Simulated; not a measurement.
# Br8Pa2, PBE: a self-consistent calculation at fixed positions

Program: an electronic-structure code (development build), plane waves with its own PAW datasets. The cell is strained, with displaced atoms. It was generated, and needn't be a real material.

## Input

Lengths are in Å, energies in eV and positions fractional. Keys for the starting density, mixing and convergence are left out.

```yaml
crystal:
  lattice:
    - [-4.564551, 4.31006, 4.236256]
    - [4.286956, -4.350538, 3.973301]
    - [4.657139, 4.443126, -4.281144]
  atoms:
    - { symbol: Br, position: [0.36051, 0.789493, 0.532714] }
    - { symbol: Br, position: [0.770956, 0.742628, 0.44322] }
    - { symbol: Br, position: [0.769581, 0.839825, 0.941496] }
    - { symbol: Br, position: [0.796699, 0.348655, 0.033432] }
    - { symbol: Br, position: [0.626241, 0.181892, 0.41897] }
    - { symbol: Br, position: [0.218424, 0.655371, 0.942409] }
    - { symbol: Br, position: [0.276447, 0.215018, 0.073246] }
    - { symbol: Br, position: [0.193002, 0.268783, 0.587285] }
    - { symbol: Pa, position: [0.127302, 0.858373, 0.248644] }
    - { symbol: Pa, position: [0.879493, 0.124963, 0.760582] }
kpoints:
  mp_grid: { grid: [3, 3, 3], shift: [0.0, 0.5, 0.5] }
magnetization:
  spin_polarized: false
scf:
  occupations: { method: fermi_dirac }
  lower_state_search: "off"
hamiltonian:
  pseudopotentials: { kind: paw }
  xc: pbe
basis:
  ecutwfc: 420
```

## Result

- Free energy: -49574.6354 eV per cell, -4957.4635 eV per atom (its zero depends on the PAW datasets)
- Energy extrapolated to zero smearing: -49574.3363 eV per cell
- Valence electrons: 82
- k-points at the start of the run: 14
- Spin: not polarised

Electrons near each atom are the smooth valence density's integral over a sphere (radii in Å: Br 1.40, Pa 1.40). The spheres may overlap, only waves up to 11 Å⁻¹ are summed, and the values aren't ionic charges.

| Atom | Electrons |
|---|---|
| Br 1 | 6.19 |
| Br 2 | 6.12 |
| Br 3 | 6.16 |
| Br 4 | 6.16 |
| Br 5 | 6.10 |
| Br 6 | 6.09 |
| Br 7 | 6.11 |
| Br 8 | 6.07 |
| Pa 9 | 9.64 |
| Pa 10 | 9.68 |

Long-wave Fourier components of the smooth valence density, as its integral over the cell times exp(-iG·r), in electrons:

| h k l | d, Å | Re | Im |
|---|---|---|---|
| 0 0 1 | 6.314 | 1.26 | -0.27 |
| 1 0 -1 | 6.253 | 15.2 | -2.41 |
| 1 -1 0 | 6.187 | -0.86 | 2.88 |
| 0 1 -1 | 6.009 | -13.1 | -2.02 |
| 1 0 0 | 5.955 | 11.3 | -0.45 |
| 0 1 0 | 5.842 | 13.2 | 0.31 |
| 1 -1 -1 | 4.464 | 19.8 | -2.73 |
| 1 -1 1 | 4.376 | -20.3 | 1.39 |
| 1 1 -1 | 4.097 | 1.55 | 1.99 |
| 1 0 -2 | 3.698 | 1.57 | 2.11 |
| 2 -1 -1 | 3.634 | -0.61 | -2.48 |
| 0 1 -2 | 3.621 | 0.76 | -0.11 |
| 2 -1 0 | 3.550 | -0.54 | 2.21 |
| 1 1 -2 | 3.526 | -4.39 | -4.10 |

This state isn't known to be the ground state.
